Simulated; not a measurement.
# Ge4Ca2Be4, r2SCAN: a self-consistent calculation at fixed positions

Program: an electronic-structure code (development build), plane waves with its own PAW datasets. The cell is a slab in vacuum. It was generated, and needn't be a real material.

## Input

Lengths are in Å, energies in eV and positions fractional. Keys for the starting density, mixing and convergence are left out.

```yaml
crystal:
  lattice:
    - [10.071292, 0.0, 0.0]
    - [0.043386, -4.018461, 0.0]
    - [0.0, 0.0, 14.939259]
  atoms:
    - { symbol: Ge, position: [0.371743, 0.253058, 0.068163] }
    - { symbol: Ge, position: [0.628215, 0.746904, 0.211005] }
    - { symbol: Ca, position: [0.741485, 0.24523, 0.069192] }
    - { symbol: Ca, position: [0.252279, 0.751622, 0.20442] }
    - { symbol: Be, position: [0.121849, 0.284698, 0.082576] }
    - { symbol: Be, position: [0.906849, 0.751241, 0.211684] }
    - { symbol: Ge, position: [0.002705, 0.227709, 0.203378] }
    - { symbol: Ge, position: [0.003226, 0.751509, 0.060554] }
    - { symbol: Be, position: [0.512668, 0.25877, 0.207402] }
    - { symbol: Be, position: [0.498056, 0.721213, 0.060444] }
kpoints:
  mp_grid: { grid: [2, 5, 1], shift: [0.5, 0.0, 0.0] }
magnetization:
  spin_polarized: false
scf:
  occupations: { method: fermi_dirac, width: 0.0278 }
  lower_state_search: "off"
hamiltonian:
  pseudopotentials: { kind: paw }
  xc: r2scan
basis:
  ecutwfc: 500
```

## Result

- Free energy: -21224.9276 eV per cell, -2122.4928 eV per atom (its zero depends on the PAW datasets)
- Energy extrapolated to zero smearing: -21224.9182 eV per cell
- Valence electrons: 84
- k-points at the start of the run: 5
- Spin: not polarised

Electrons near each atom are the smooth valence density's integral over a sphere (radii in Å: Ge 1.40, Ca 1.40, Be 1.31). The spheres may overlap, only waves up to 11 Å⁻¹ are summed, and the values aren't ionic charges.

| Atom | Electrons |
|---|---|
| Ge 1 | 12.91 |
| Ge 2 | 12.88 |
| Ca 3 | 8.35 |
| Ca 4 | 8.38 |
| Be 5 | 1.91 |
| Be 6 | 1.77 |
| Ge 7 | 13.11 |
| Ge 8 | 12.89 |
| Be 9 | 1.66 |
| Be 10 | 1.59 |

Long-wave Fourier components of the smooth valence density, as its integral over the cell times exp(-iG·r), in electrons:

| h k l | d, Å | Re | Im |
|---|---|---|---|
| 0 0 1 | 14.939 | 48.5 | -56.0 |
| 1 0 0 | 10.071 | 6.86 | -0.64 |
| 1 0 1 | 8.351 | 5.23 | -6.37 |
| 1 0 -1 | 8.351 | 3.65 | 2.14 |
| 0 0 2 | 7.470 | -6.96 | -47.9 |
| 1 0 2 | 6.000 | -1.49 | -7.49 |
| 1 0 -2 | 6.000 | 1.66 | 0.88 |
| 2 0 0 | 5.035 | 11.1 | -1.79 |
| 0 0 3 | 4.980 | -14.2 | -8.99 |
| 2 0 1 | 4.772 | -0.53 | -0.92 |
| 2 0 -1 | 4.772 | 13.7 | 12.9 |
| 1 0 3 | 4.464 | -5.05 | -1.82 |
| 1 0 -3 | 4.464 | 2.69 | -0.06 |
| 2 0 2 | 4.175 | 1.47 | 10.1 |

This state isn't known to be the ground state.
